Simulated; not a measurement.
# VO3Ba, LDA: a self-consistent calculation at fixed positions

Program: an electronic-structure code (development build), plane waves with its own PAW datasets. The cell is a known structure type with other elements put in, at an estimated volume. It was generated, and needn't be a real material.

## Input

Lengths are in Å, energies in eV and positions fractional. Keys for the starting density, mixing and convergence are left out.

```yaml
crystal:
  lattice:
    - [3.96696406, 0.0, 0.0]
    - [0.0, 3.96696406, 0.0]
    - [0.0, 0.0, 3.96696406]
  atoms:
    - { symbol: V, position: [0.0, 0.0, 0.0], spin: 2.0 }
    - { symbol: O, position: [0.5, 0.0, 0.0] }
    - { symbol: O, position: [0.0, 0.5, 0.0] }
    - { symbol: O, position: [0.0, 0.0, 0.5] }
    - { symbol: Ba, position: [0.5, 0.5, 0.5] }
kpoints:
  mp_grid: { grid: [5, 5, 5], shift: [0.5, 0.5, 0.5] }
magnetization:
  spin_polarized: true
scf:
  occupations: { method: fermi_dirac, width: 0.0118 }
hamiltonian:
  pseudopotentials: { kind: paw }
  xc: lda
basis:
  ecutwfc: 420
```

## Result

- Free energy: -10312.3973 eV per cell, -2062.4795 eV per atom (its zero depends on the PAW datasets)
- Energy extrapolated to zero smearing: -10312.3963 eV per cell
- Valence electrons: 41
- k-points at the start of the run: 10
- Spin: collinear
- Total spin moment of the cell: about 0.0 μB

Electrons near each atom are the smooth valence density's integral over a sphere (radii in Å: V 1.40, O 0.95, Ba 1.40). The spheres may overlap, only waves up to 11 Å⁻¹ are summed, and the values aren't ionic charges. The spin moments are the program's own, from other spheres that don't overlap.

| Atom | Electrons | Spin moment, μB |
|---|---|---|
| V 1 | 12.99 | 0.02 |
| O 2 | 5.65 | 0.00 |
| O 3 | 5.65 | 0.00 |
| O 4 | 5.65 | 0.00 |
| Ba 5 | 7.45 | 0.00 |

Long-wave Fourier components of the smooth valence density, as its integral over the cell times exp(-iG·r), in electrons:

| h k l | d, Å | Re | Im |
|---|---|---|---|
| 0 0 1 | 3.967 | 9.55 | 0.00 |
| 0 1 0 | 3.967 | 9.55 | 0.00 |
| 1 0 0 | 3.967 | 9.55 | 0.00 |
| 0 1 1 | 2.805 | 6.52 | 0.00 |
| 0 1 -1 | 2.805 | 6.52 | 0.00 |
| 1 0 1 | 2.805 | 6.52 | 0.00 |
| 1 0 -1 | 2.805 | 6.52 | 0.00 |
| 1 1 0 | 2.805 | 6.52 | 0.00 |
| 1 -1 0 | 2.805 | 6.52 | 0.00 |
| 1 1 1 | 2.290 | -5.87 | 0.00 |
| 1 1 -1 | 2.290 | -5.87 | 0.00 |
| 1 -1 1 | 2.290 | -5.87 | 0.00 |
| 1 -1 -1 | 2.290 | -5.87 | 0.00 |
| 0 0 2 | 1.984 | 15.3 | 0.00 |

This state isn't known to be the ground state.
